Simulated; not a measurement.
# Sb12Ir4, a composed functional: a self-consistent calculation at fixed positions

Program: an electronic-structure code (development build), plane waves with its own PAW datasets. The cell is strained, with displaced atoms. It was generated, and needn't be a real material.

## Input

Lengths are in Å, energies in eV and positions fractional. Keys for the starting density, mixing and convergence are left out.

```yaml
crystal:
  lattice:
    - [-4.695242, 4.687337, 4.66457]
    - [4.740607, -4.616095, 4.638693]
    - [4.640057, 4.560909, -4.593328]
  atoms:
    - { symbol: Sb, position: [0.472562, 0.135179, 0.322916] }
    - { symbol: Sb, position: [0.813622, 0.154404, 0.674528] }
    - { symbol: Sb, position: [0.473599, 0.822949, 0.634918] }
    - { symbol: Sb, position: [0.187046, 0.8703, 0.354727] }
    - { symbol: Sb, position: [0.327364, 0.48602, 0.159544] }
    - { symbol: Sb, position: [0.660397, 0.818668, 0.148066] }
    - { symbol: Sb, position: [0.649807, 0.48922, 0.828216] }
    - { symbol: Sb, position: [0.320136, 0.18727, 0.852146] }
    - { symbol: Sb, position: [0.162125, 0.335327, 0.5009] }
    - { symbol: Sb, position: [0.178631, 0.649546, 0.815505] }
    - { symbol: Sb, position: [0.854421, 0.666307, 0.512112] }
    - { symbol: Sb, position: [0.84485, 0.359579, 0.187168] }
    - { symbol: Ir, position: [0.498295, 0.493742, 0.498062] }
    - { symbol: Ir, position: [0.999936, 0.022147, 0.498356] }
    - { symbol: Ir, position: [0.527709, 0.023147, 0.018573] }
    - { symbol: Ir, position: [0.987148, 0.490198, 0.00527] }
kpoints:
  mp_grid: { grid: [3, 3, 3], shift: [0.0, 0.5, 0.5] }
magnetization:
  spin_polarized: false
scf:
  occupations: { method: gaussian, width: 0.0173 }
  lower_state_search: "off"
hamiltonian:
  pseudopotentials: { kind: paw }
  xc:
    exchange: { pbe: { weight: 1.0, kappa: 1.291, mu: 0.1766 } }
    correlation: pbesol
basis:
  ecutwfc: 420
```

## Result

- Free energy: -125097.3249 eV per cell, -7818.5828 eV per atom (its zero depends on the PAW datasets)
- Energy extrapolated to zero smearing: -125097.3249 eV per cell
- Valence electrons: 248
- k-points at the start of the run: 14
- Spin: not polarised

Electrons near each atom are the smooth valence density's integral over a sphere (radii in Å: Sb 1.40, Ir 1.40). The spheres may overlap, only waves up to 11 Å⁻¹ are summed, and the values aren't ionic charges.

| Atom | Electrons |
|---|---|
| Sb 1 | 13.22 |
| Sb 2 | 13.17 |
| Sb 3 | 13.15 |
| Sb 4 | 13.21 |
| Sb 5 | 13.22 |
| Sb 6 | 13.18 |
| Sb 7 | 13.21 |
| Sb 8 | 13.17 |
| Sb 9 | 13.32 |
| Sb 10 | 13.11 |
| Sb 11 | 13.11 |
| Sb 12 | 13.34 |
| Ir 13 | 16.26 |
| Ir 14 | 16.31 |
| Ir 15 | 16.18 |
| Ir 16 | 16.24 |

Long-wave Fourier components of the smooth valence density, as the integral over the cell of the density times exp(-iG·r), in electrons:

| h k l | d, Å | Re | Im |
|---|---|---|---|
| 0 1 0 | 6.638 | -14.5 | -6.93 |
| 1 -1 0 | 6.625 | -12.0 | 2.21 |
| 1 0 0 | 6.609 | -14.1 | -4.15 |
| 1 0 -1 | 6.573 | -14.2 | 4.59 |
| 0 0 1 | 6.546 | -15.5 | -1.77 |
| 0 1 -1 | 6.508 | -15.0 | 0.39 |
| 1 -1 -1 | 4.690 | -41.5 | -1.20 |
| 1 1 -1 | 4.651 | -45.3 | -3.98 |
| 1 -1 1 | 4.623 | -48.3 | 3.06 |
| 1 -2 0 | 3.833 | -9.93 | 1.91 |
| 2 -1 -1 | 3.828 | -11.6 | -6.57 |
| 1 1 0 | 3.824 | -13.7 | -2.85 |
| 0 1 1 | 3.822 | -14.7 | -9.22 |
| 2 -1 0 | 3.816 | -8.72 | -4.35 |

This state isn't known to be the ground state.
